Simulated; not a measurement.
# Ca4Cd2As4, r2SCAN: a self-consistent calculation at fixed positions

Program: an electronic-structure code (development build), plane waves with its own PAW datasets. The cell matches entry 4326002 of the Crystallography Open Database, at 1.041 times its volume per atom.

## Input

Lengths are in Å, energies in eV and positions fractional. Keys for the starting density, mixing and convergence are left out.

```yaml
crystal:
  lattice:
    - [4.373893, 0.0, 0.0]
    - [2.186947, -8.363273, 0.0]
    - [0.0, 0.0, -7.237094]
  atoms:
    - { symbol: Ca, position: [0.30024, 0.39952, 0.4339] }
    - { symbol: Ca, position: [0.69976, 0.60048, 0.9339] }
    - { symbol: Ca, position: [0.46813, 0.06374, 0.77097] }
    - { symbol: Ca, position: [0.53187, 0.93626, 0.27097] }
    - { symbol: Cd, position: [0.09918, 0.80164, 0.60716] }
    - { symbol: Cd, position: [0.90082, 0.19836, 0.10716] }
    - { symbol: As, position: [0.06407, 0.87186, 0.98353] }
    - { symbol: As, position: [0.93593, 0.12814, 0.48353] }
    - { symbol: As, position: [0.32003, 0.35994, 0.99999] }
    - { symbol: As, position: [0.67997, 0.64006, 0.49999] }
kpoints:
  mp_grid: { grid: [4, 2, 3], shift: [0.0, 0.5, 0.5] }
magnetization:
  spin_polarized: false
scf:
  occupations: { method: fermi_dirac }
  lower_state_search: "off"
hamiltonian:
  pseudopotentials: { kind: paw }
  xc: r2scan
basis:
  ecutwfc: 500
```

## Result

- Free energy: -43292.4927 eV per cell, -4329.2493 eV per atom (its zero depends on the PAW datasets)
- Energy extrapolated to zero smearing: -43292.4927 eV per cell
- Valence electrons: 140
- k-points at the start of the run: 8
- Spin: not polarised

Electrons near each atom are the smooth valence density's integral over a sphere (radii in Å: Ca 1.40, Cd 1.40, As 1.40). The spheres may overlap, only waves up to 11 Å⁻¹ are summed, and the values aren't ionic charges.

| Atom | Electrons |
|---|---|
| Ca 1 | 8.34 |
| Ca 2 | 8.34 |
| Ca 3 | 8.41 |
| Ca 4 | 8.41 |
| Cd 5 | 18.78 |
| Cd 6 | 18.78 |
| As 7 | 14.12 |
| As 8 | 14.12 |
| As 9 | 14.14 |
| As 10 | 14.14 |

Long-wave Fourier components of the smooth valence density, as the integral over the cell of the density times exp(-iG·r), in electrons:

| h k l | d, Å | Re | Im |
|---|---|---|---|
| 0 1 0 | 8.363 | 15.7 | 0.00 |
| 0 1 1 | 5.473 | -20.2 | -19.5 |
| 0 1 -1 | 5.473 | 20.2 | -19.5 |
| 1 0 0 | 4.232 | 20.0 | 0.00 |
| 1 1 0 | 4.232 | 20.0 | 0.00 |
| 0 2 0 | 4.182 | -17.1 | 0.00 |
| 1 0 1 | 3.653 | 9.44 | -5.00 |
| 1 0 -1 | 3.653 | -9.44 | -5.00 |
| 1 1 1 | 3.653 | -9.44 | 5.00 |
| 1 1 -1 | 3.653 | 9.44 | 5.00 |
| 0 2 1 | 3.621 | 0.40 | 18.4 |
| 0 2 -1 | 3.621 | -0.40 | 18.4 |
| 0 0 2 | 3.619 | 47.8 | -11.8 |
| 1 2 0 | 3.441 | 20.4 | 0.00 |

This state isn't known to be the ground state.
